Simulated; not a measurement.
# Li2P2S6, a composed functional: a self-consistent calculation at fixed positions

Program: an electronic-structure code (development build), plane waves with its own PAW datasets. The cell is a known structure type with other elements put in, at an estimated volume, with no exact symmetry. It was generated, and needn't be a real material.

## Input

Lengths are in Å, energies in eV and positions fractional. Keys for the starting density, mixing and convergence are left out.

```yaml
crystal:
  lattice:
    - [5.48046436, 3.45399442, -0.12041929]
    - [5.4450141, -3.39775748, -0.02552881]
    - [3.80055256, 0.0910781, -5.360819]
  atoms:
    - { symbol: Li, position: [0.258845, 0.740736, 0.002544] }
    - { symbol: Li, position: [0.740392, 0.293639, 0.992586] }
    - { symbol: P, position: [0.104733, 0.190249, 0.408038] }
    - { symbol: P, position: [0.836021, 0.841046, 0.590732] }
    - { symbol: S, position: [0.760145, 0.201839, 0.517745] }
    - { symbol: S, position: [0.208591, 0.751183, 0.514044] }
    - { symbol: S, position: [0.180952, 0.234474, 0.63703] }
    - { symbol: S, position: [0.820921, 0.771463, 0.320935] }
    - { symbol: S, position: [0.338809, 0.320075, 0.078224] }
    - { symbol: S, position: [0.665327, 0.702188, 0.945893] }
kpoints:
  mp_grid: { grid: [4, 4, 4], shift: [0.5, 0.0, 0.5] }
magnetization:
  spin_polarized: false
scf:
  occupations: { method: fermi_dirac, width: 0.0319 }
  lower_state_search: "off"
hamiltonian:
  pseudopotentials: { kind: paw }
  xc: { exchange: slater, correlation: pbe }
basis:
  ecutwfc: 420
```

## Result

- Free energy: -6940.4930 eV per cell, -694.0493 eV per atom (its zero depends on the PAW datasets)
- Energy extrapolated to zero smearing: -6940.4930 eV per cell
- Valence electrons: 52
- k-points at the start of the run: 32
- Spin: not polarised

Electrons near each atom are the smooth valence density's integral over a sphere (radii in Å: Li 1.40, P 1.39, S 1.32). The spheres may overlap, only waves up to 11 Å⁻¹ are summed, and the values aren't ionic charges.

| Atom | Electrons |
|---|---|
| Li 1 | 2.79 |
| Li 2 | 2.80 |
| P 3 | 5.78 |
| P 4 | 5.86 |
| S 5 | 5.73 |
| S 6 | 5.33 |
| S 7 | 5.41 |
| S 8 | 5.29 |
| S 9 | 5.54 |
| S 10 | 5.54 |

Long-wave Fourier components of the smooth valence density, as its integral over the cell times exp(-iG·r), in electrons:

| h k l | d, Å | Re | Im |
|---|---|---|---|
| 0 1 0 | 5.432 | 1.53 | 0.29 |
| 1 0 0 | 5.392 | 4.93 | 0.91 |
| 0 0 1 | 5.308 | -6.63 | -0.37 |
| 1 1 1 | 5.233 | 0.59 | -0.60 |
| 1 0 1 | 4.809 | -10.6 | 0.15 |
| 0 1 1 | 4.676 | -6.66 | 2.06 |
| 1 1 0 | 4.414 | -1.95 | 1.94 |
| 1 -1 0 | 3.425 | 6.43 | 1.46 |
| 1 1 2 | 3.284 | 12.5 | -0.38 |
| 0 1 -1 | 3.279 | -6.25 | 0.62 |
| 2 1 1 | 3.226 | 6.76 | -0.61 |
| 1 0 -1 | 3.219 | -7.84 | 0.34 |
| 1 2 1 | 3.201 | 5.04 | -1.48 |
| 1 -1 1 | 2.914 | -0.78 | -2.22 |

This state isn't known to be the ground state.
